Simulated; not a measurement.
# FeAlF5, PBE +U: a self-consistent calculation at fixed positions

Program: an electronic-structure code (development build), plane waves with its own PAW datasets. The cell is strained, with displaced atoms. It was generated, and needn't be a real material.

## Input

Lengths are in Å, energies in eV and positions fractional. Keys for the starting density, mixing and convergence are left out.

```yaml
crystal:
  lattice:
    - [-0.006601, 0.003696, 3.586189]
    - [3.728936, -3.112017, 1.78298]
    - [3.750446, 3.129873, -1.796765]
  atoms:
    - { symbol: Fe, position: [0.991344, 0.999299, 0.001822] }
    - { symbol: Al, position: [0.003958, 0.494067, 0.498826] }
    - { symbol: F, position: [0.984315, 0.747022, 0.743129] }
    - { symbol: F, position: [0.997617, 0.258456, 0.250422] }
    - { symbol: F, position: [0.503943, 0.498398, 0.499352] }
    - { symbol: F, position: [0.712753, 0.791696, 0.212452] }
    - { symbol: F, position: [0.291998, 0.209108, 0.787582] }
kpoints:
  mp_grid: { grid: [6, 4, 4], shift: [0.5, 0.0, 0.0] }
magnetization:
  spin_polarized: true
scf:
  occupations: { method: cold, width: 0.1385 }
hamiltonian:
  pseudopotentials: { kind: paw }
  xc: pbe
  hubbard:
    projectors: all-electron-ortho-atomic
    sites: [{ species: Fe, l: d, u: 2.96, j: 0.94 }]
basis:
  ecutwfc: 420
```

## Result

- Free energy: -9065.3412 eV per cell, -1295.0487 eV per atom (its zero depends on the PAW datasets)
- Energy extrapolated to zero smearing: -9065.3412 eV per cell
- Valence electrons: 54
- k-points at the start of the run: 48
- Spin: collinear
- Total spin moment of the cell: about 4.0 μB

Electrons near each atom are the smooth valence density's integral over a sphere (radii in Å: Fe 1.40, Al 1.40, F 0.96). The spheres may overlap, only waves up to 11 Å⁻¹ are summed, and the values aren't ionic charges. The spin moments are the program's own, from other spheres that don't overlap.

| Atom | Electrons | Spin moment, μB |
|---|---|---|
| Fe 1 | 15.37 | 3.30 |
| Al 2 | 4.56 | 0.00 |
| F 3 | 6.78 | 0.06 |
| F 4 | 6.79 | 0.05 |
| F 5 | 6.84 | 0.00 |
| F 6 | 6.77 | 0.04 |
| F 7 | 6.78 | 0.04 |

Eigenvalues of the Hubbard occupation matrices (spin up; spin down):

- Fe 1 3d: 0.98 1.00 1.00 1.00 1.00; 0.04 0.04 0.05 0.12 0.99

Long-wave Fourier components of the smooth valence density, as its integral over the cell times exp(-iG·r), in electrons:

| h k l | d, Å | Re | Im |
|---|---|---|---|
| 0 0 1 | 4.805 | 8.48 | -0.19 |
| 0 1 0 | 4.783 | 8.61 | -0.04 |
| 0 1 1 | 3.740 | 19.2 | -0.03 |
| 1 0 -1 | 3.238 | 5.68 | 0.80 |
| 1 1 0 | 3.229 | 4.58 | 0.76 |
| 0 1 -1 | 3.123 | 18.8 | -0.16 |
| 1 0 0 | 3.113 | 14.7 | 1.43 |
| 1 1 -1 | 3.107 | 14.7 | 1.18 |
| 0 0 2 | 2.403 | -3.30 | -0.57 |
| 1 0 -2 | 2.397 | -6.41 | 0.80 |
| 1 -1 -1 | 2.393 | -6.83 | 0.30 |
| 1 1 1 | 2.391 | -6.33 | 0.00 |
| 0 2 0 | 2.391 | -3.06 | 0.57 |
| 1 2 0 | 2.383 | -6.73 | 0.50 |

This state isn't known to be the ground state.
